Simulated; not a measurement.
# O4Cu2Ag2, r2SCANh: a self-consistent calculation at fixed positions

Program: an electronic-structure code (development build), plane waves with its own PAW datasets. The cell is strained, with displaced atoms. It was generated, and needn't be a real material.

## Input

Lengths are in Å, energies in eV and positions fractional. Keys for the starting density, mixing and convergence are left out.

```yaml
crystal:
  lattice:
    - [5.783198, 0.0179, 0.065859]
    - [0.008563, 2.758631, -0.048198]
    - [-1.797174, -0.104971, 5.780586]
  atoms:
    - { symbol: O, position: [0.307899, 0.501478, 0.349748] }
    - { symbol: O, position: [0.711006, 0.011233, 0.153816] }
    - { symbol: O, position: [0.700617, 0.530421, 0.645573] }
    - { symbol: O, position: [0.324133, 0.979134, 0.854897] }
    - { symbol: Cu, position: [0.483531, 0.020633, 0.499356] }
    - { symbol: Cu, position: [0.493837, 0.511949, 0.995988] }
    - { symbol: Ag, position: [0.007358, 0.970558, 0.019962] }
    - { symbol: Ag, position: [0.003543, 0.508288, 0.502255] }
kpoints:
  mp_grid: { grid: [2, 5, 2], shift: [0, 0, 0] }
magnetization:
  spin_polarized: false
scf:
  occupations: { method: gaussian, width: 0.0447 }
hamiltonian:
  pseudopotentials: { kind: paw }
  xc: r2scanh
basis:
  ecutwfc: 500
```

## Result

The hybrid ran on the mesh above. Its free energy and density were then corrected to a 3×6×3 mesh, by adding the change that an r2SCAN run showed between the two meshes.

- Free energy: -30734.2080 eV per cell, -3841.7760 eV per atom (its zero depends on the PAW datasets)
- Valence electrons: 100
- k-points at the start of the run: 12
- Spin: not polarised

Electrons near each atom are the smooth valence density's integral over a sphere (radii in Å: O 0.95, Cu 1.40, Ag 1.40). The spheres may overlap, only waves up to 11 Å⁻¹ are summed, and the values aren't ionic charges.

| Atom | Electrons |
|---|---|
| O 1 | 5.72 |
| O 2 | 5.63 |
| O 3 | 5.62 |
| O 4 | 5.75 |
| Cu 5 | 19.74 |
| Cu 6 | 19.86 |
| Ag 7 | 18.07 |
| Ag 8 | 18.06 |

Long-wave Fourier components of the smooth valence density, as the integral over the cell of the density times exp(-iG·r), in electrons:

| h k l | d, Å | Re | Im |
|---|---|---|---|
| 0 0 1 | 5.798 | -0.23 | -1.77 |
| 1 0 0 | 5.542 | -8.66 | -3.02 |
| 1 0 -1 | 4.740 | -0.19 | 3.25 |
| 1 0 1 | 3.533 | -0.37 | -1.89 |
| 1 0 -2 | 2.937 | -17.6 | 2.23 |
| 0 0 2 | 2.899 | 47.5 | -2.47 |
| 2 0 -1 | 2.835 | 0.65 | -1.41 |
| 2 0 0 | 2.771 | 38.4 | 4.02 |
| 0 1 0 | 2.757 | -0.23 | 3.14 |
| 0 1 -1 | 2.524 | 5.52 | 5.68 |
| 1 -1 0 | 2.473 | -0.19 | -3.63 |
| 1 1 0 | 2.465 | -0.15 | 2.05 |
| 0 1 1 | 2.457 | 3.19 | 1.94 |
| 1 1 -1 | 2.409 | 32.6 | 2.23 |

This state isn't known to be the ground state.
